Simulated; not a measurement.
# Tb4Sb2S10, PBE: a self-consistent calculation at fixed positions

Program: an electronic-structure code (development build), plane waves with its own PAW datasets. The cell is a known structure type with other elements put in, then strained and with its atoms displaced. It was generated, and needn't be a real material.

## Input

Lengths are in Å, energies in eV and positions fractional. Keys for the starting density, mixing and convergence are left out.

```yaml
crystal:
  lattice:
    - [7.782005, -0.024977, -0.03332]
    - [-0.036399, 11.465251, -0.074819]
    - [-0.016432, -0.025318, 3.90613]
  atoms:
    - { symbol: Tb, position: [0.453749, 0.173107, 0.49776] }
    - { symbol: Tb, position: [0.517158, 0.818824, 0.461349] }
    - { symbol: Tb, position: [0.964074, 0.324106, 0.475852] }
    - { symbol: Tb, position: [0.053468, 0.675998, 0.528624] }
    - { symbol: Sb, position: [0.988364, 0.000986, 0.990047] }
    - { symbol: Sb, position: [0.506872, 0.474804, 0.980453] }
    - { symbol: S, position: [0.822394, 0.092752, 0.449846] }
    - { symbol: S, position: [0.156869, 0.915673, 0.496378] }
    - { symbol: S, position: [0.305573, 0.394687, 0.563326] }
    - { symbol: S, position: [0.710658, 0.59686, 0.499362] }
    - { symbol: S, position: [0.153228, 0.195582, 0.966993] }
    - { symbol: S, position: [0.809421, 0.815544, 0.984762] }
    - { symbol: S, position: [0.690371, 0.312364, 0.974704] }
    - { symbol: S, position: [0.344166, 0.700894, 0.016895] }
    - { symbol: S, position: [0.470068, 0.000583, 0.991382] }
    - { symbol: S, position: [0.996688, 0.487451, 0.002205] }
kpoints:
  mp_grid: { grid: [3, 2, 5], shift: [0.5, 0.5, 0.5] }
magnetization:
  spin_polarized: false
scf:
  occupations: { method: fermi_dirac }
  lower_state_search: "off"
hamiltonian:
  pseudopotentials: { kind: paw }
  xc: pbe
basis:
  ecutwfc: 420
```

## Result

- Free energy: -61762.8314 eV per cell, -3860.1770 eV per atom (its zero depends on the PAW datasets)
- Energy extrapolated to zero smearing: -61761.1811 eV per cell
- Valence electrons: 166
- k-points at the start of the run: 15
- Spin: not polarised

Electrons near each atom are the smooth valence density's integral over a sphere (radii in Å: Tb 1.40, Sb 1.40, S 1.32). The spheres may overlap, only waves up to 11 Å⁻¹ are summed, and the values aren't ionic charges.

| Atom | Electrons |
|---|---|
| Tb 1 | 16.77 |
| Tb 2 | 16.82 |
| Tb 3 | 16.87 |
| Tb 4 | 16.74 |
| Sb 5 | 13.10 |
| Sb 6 | 13.03 |
| S 7 | 5.36 |
| S 8 | 5.35 |
| S 9 | 5.36 |
| S 10 | 5.19 |
| S 11 | 5.33 |
| S 12 | 5.27 |
| S 13 | 5.42 |
| S 14 | 5.35 |
| S 15 | 5.31 |
| S 16 | 5.30 |

Long-wave Fourier components of the smooth valence density, as its integral over the cell times exp(-iG·r), in electrons:

| h k l | d, Å | Re | Im |
|---|---|---|---|
| 0 1 0 | 11.464 | 0.73 | -2.85 |
| 1 0 0 | 7.782 | 1.68 | -2.57 |
| 1 -1 0 | 6.458 | -4.57 | -0.17 |
| 1 1 0 | 6.419 | -1.60 | -2.82 |
| 0 2 0 | 5.732 | -12.0 | 4.48 |
| 1 -2 0 | 4.630 | 9.53 | 5.58 |
| 1 2 0 | 4.601 | -4.63 | 0.97 |
| 0 0 1 | 3.906 | -25.4 | 0.45 |
| 2 0 0 | 3.891 | 58.2 | 4.35 |
| 0 3 0 | 3.821 | 2.82 | -7.77 |
| 0 1 -1 | 3.712 | -0.44 | 2.03 |
| 2 -1 0 | 3.692 | -14.3 | 6.88 |
| 0 1 1 | 3.683 | 0.69 | -5.32 |
| 2 1 0 | 3.677 | 18.3 | 4.52 |

This state isn't known to be the ground state.
